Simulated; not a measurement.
# Nb3Mn3Ge3, a composed functional: a self-consistent calculation at fixed positions

Program: an electronic-structure code (development build), plane waves with its own PAW datasets. The cell matches entry 1008964 of the Crystallography Open Database, at 0.986 times its volume per atom.

## Input

Lengths are in Å, energies in eV and positions fractional. Keys for the starting density, mixing and convergence are left out.

```yaml
crystal:
  lattice:
    - [6.50874652, 0.0, 0.0]
    - [-3.25437326, 5.63674368, 0.0]
    - [0.0, 0.0, 3.61364811]
  atoms:
    - { symbol: Nb, position: [0.582, 0.0, 0.5] }
    - { symbol: Nb, position: [0.418, 0.418, 0.5] }
    - { symbol: Nb, position: [0.0, 0.582, 0.5] }
    - { symbol: Mn, position: [0.252, 0.0, 0.0] }
    - { symbol: Mn, position: [0.748, 0.748, 0.0] }
    - { symbol: Mn, position: [0.0, 0.252, 0.0] }
    - { symbol: Ge, position: [0.3333, 0.6667, 0.0] }
    - { symbol: Ge, position: [0.6667, 0.3333, 0.0] }
    - { symbol: Ge, position: [0.0, 0.0, 0.5] }
kpoints:
  mp_grid: { grid: [3, 3, 5], shift: [0.0, 0.0, 0.5] }
magnetization:
  spin_polarized: false
scf:
  occupations: { method: fermi_dirac, width: 0.1065 }
  lower_state_search: "off"
hamiltonian:
  pseudopotentials: { kind: paw }
  xc: { exchange: b88, correlation: pbe }
basis:
  ecutwfc: 420
```

## Result

- Free energy: -38336.3385 eV per cell, -4259.5932 eV per atom (its zero depends on the PAW datasets)
- Energy extrapolated to zero smearing: -38336.1709 eV per cell
- Valence electrons: 126
- k-points at the start of the run: 12
- Spin: not polarised

Electrons near each atom are the smooth valence density's integral over a sphere (radii in Å: Nb 1.40, Mn 1.40, Ge 1.40). The spheres may overlap, only waves up to 11 Å⁻¹ are summed, and the values aren't ionic charges.

| Atom | Electrons |
|---|---|
| Nb 1 | 11.38 |
| Nb 2 | 11.38 |
| Nb 3 | 11.38 |
| Mn 4 | 14.86 |
| Mn 5 | 14.86 |
| Mn 6 | 14.86 |
| Ge 7 | 13.65 |
| Ge 8 | 13.65 |
| Ge 9 | 13.61 |

Long-wave Fourier components of the smooth valence density, as its integral over the cell times exp(-iG·r), in electrons:

| h k l | d, Å | Re | Im |
|---|---|---|---|
| 0 1 0 | 5.637 | 5.22 | 0.00 |
| 1 0 0 | 5.637 | 5.22 | 0.00 |
| 1 -1 0 | 5.637 | 5.21 | 0.00 |
| 0 0 1 | 3.614 | 21.0 | 0.00 |
| 1 1 0 | 3.254 | 10.1 | -8.65 |
| 1 -2 0 | 3.254 | 10.1 | -8.65 |
| 2 -1 0 | 3.254 | 10.1 | 8.65 |
| 0 1 1 | 3.042 | -4.19 | 0.00 |
| 0 1 -1 | 3.042 | -4.19 | 0.00 |
| 1 0 1 | 3.042 | -4.19 | 0.00 |
| 1 0 -1 | 3.042 | -4.19 | 0.00 |
| 1 -1 1 | 3.042 | -4.20 | 0.00 |
| 1 -1 -1 | 3.042 | -4.20 | 0.00 |
| 0 2 0 | 2.818 | 2.69 | 0.00 |

This state isn't known to be the ground state.
